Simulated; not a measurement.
# F6HgPt, a composed functional: a self-consistent calculation at fixed positions

Program: an electronic-structure code (development build), plane waves with its own PAW datasets. The cell is a known structure type with other elements put in, then strained and with its atoms displaced. It was generated, and needn't be a real material.

## Input

Lengths are in Å, energies in eV and positions fractional. Keys for the starting density, mixing and convergence are left out.

```yaml
crystal:
  lattice:
    - [5.078346, -0.035406, -0.000708]
    - [-2.569836, 4.365524, 0.038145]
    - [-2.550068, 1.508536, 4.784081]
  atoms:
    - { symbol: F, position: [0.186558, 0.071326, 0.779728] }
    - { symbol: F, position: [0.881623, 0.424226, 0.788397] }
    - { symbol: F, position: [0.632701, 0.730984, 0.783188] }
    - { symbol: F, position: [0.750896, 0.935437, 0.194971] }
    - { symbol: F, position: [0.107277, 0.598631, 0.206149] }
    - { symbol: F, position: [0.422022, 0.267249, 0.21527] }
    - { symbol: Hg, position: [0.520978, 0.49291, 0.46434] }
    - { symbol: Pt, position: [0.968161, 0.970165, 0.019302] }
kpoints:
  mp_grid: { grid: [4, 4, 4], shift: [0.0, 0.5, 0.0] }
magnetization:
  spin_polarized: false
scf:
  occupations: { method: fermi_dirac }
  lower_state_search: "off"
hamiltonian:
  pseudopotentials: { kind: paw }
  xc: { exchange: r2scan, correlation: pbe }
basis:
  ecutwfc: 500
```

## Result

- Free energy: -31211.1909 eV per cell, -3901.3989 eV per atom (its zero depends on the PAW datasets)
- Energy extrapolated to zero smearing: -31211.1901 eV per cell
- Valence electrons: 80
- k-points at the start of the run: 32
- Spin: not polarised

Electrons near each atom are the smooth valence density's integral over a sphere (radii in Å: F 0.96, Hg 1.40, Pt 1.40). The spheres may overlap, only waves up to 11 Å⁻¹ are summed, and the values aren't ionic charges.

| Atom | Electrons |
|---|---|
| F 1 | 6.82 |
| F 2 | 6.75 |
| F 3 | 6.79 |
| F 4 | 7.02 |
| F 5 | 6.74 |
| F 6 | 6.78 |
| Hg 7 | 18.88 |
| Pt 8 | 18.03 |

Long-wave Fourier components of the smooth valence density, as its integral over the cell times exp(-iG·r), in electrons:

| h k l | d, Å | Re | Im |
|---|---|---|---|
| 0 0 1 | 4.771 | 7.63 | -4.84 |
| 1 -1 -1 | 4.227 | -3.32 | 4.25 |
| 1 0 0 | 4.179 | 0.05 | 7.07 |
| 0 1 0 | 4.139 | -2.89 | 2.24 |
| 0 1 1 | 3.744 | 25.5 | 4.81 |
| 1 -1 0 | 3.741 | 30.0 | -3.66 |
| 1 0 -1 | 3.708 | 29.4 | -3.14 |
| 1 -1 -2 | 2.791 | 14.1 | -3.66 |
| 1 0 1 | 2.777 | 19.1 | 5.81 |
| 0 1 -1 | 2.739 | 21.3 | 1.73 |
| 2 -1 -1 | 2.539 | -2.50 | -5.39 |
| 1 -2 -1 | 2.532 | 9.04 | -4.58 |
| 1 1 0 | 2.502 | 8.56 | 3.00 |
| 0 1 2 | 2.410 | 0.54 | -6.51 |

This state isn't known to be the ground state.
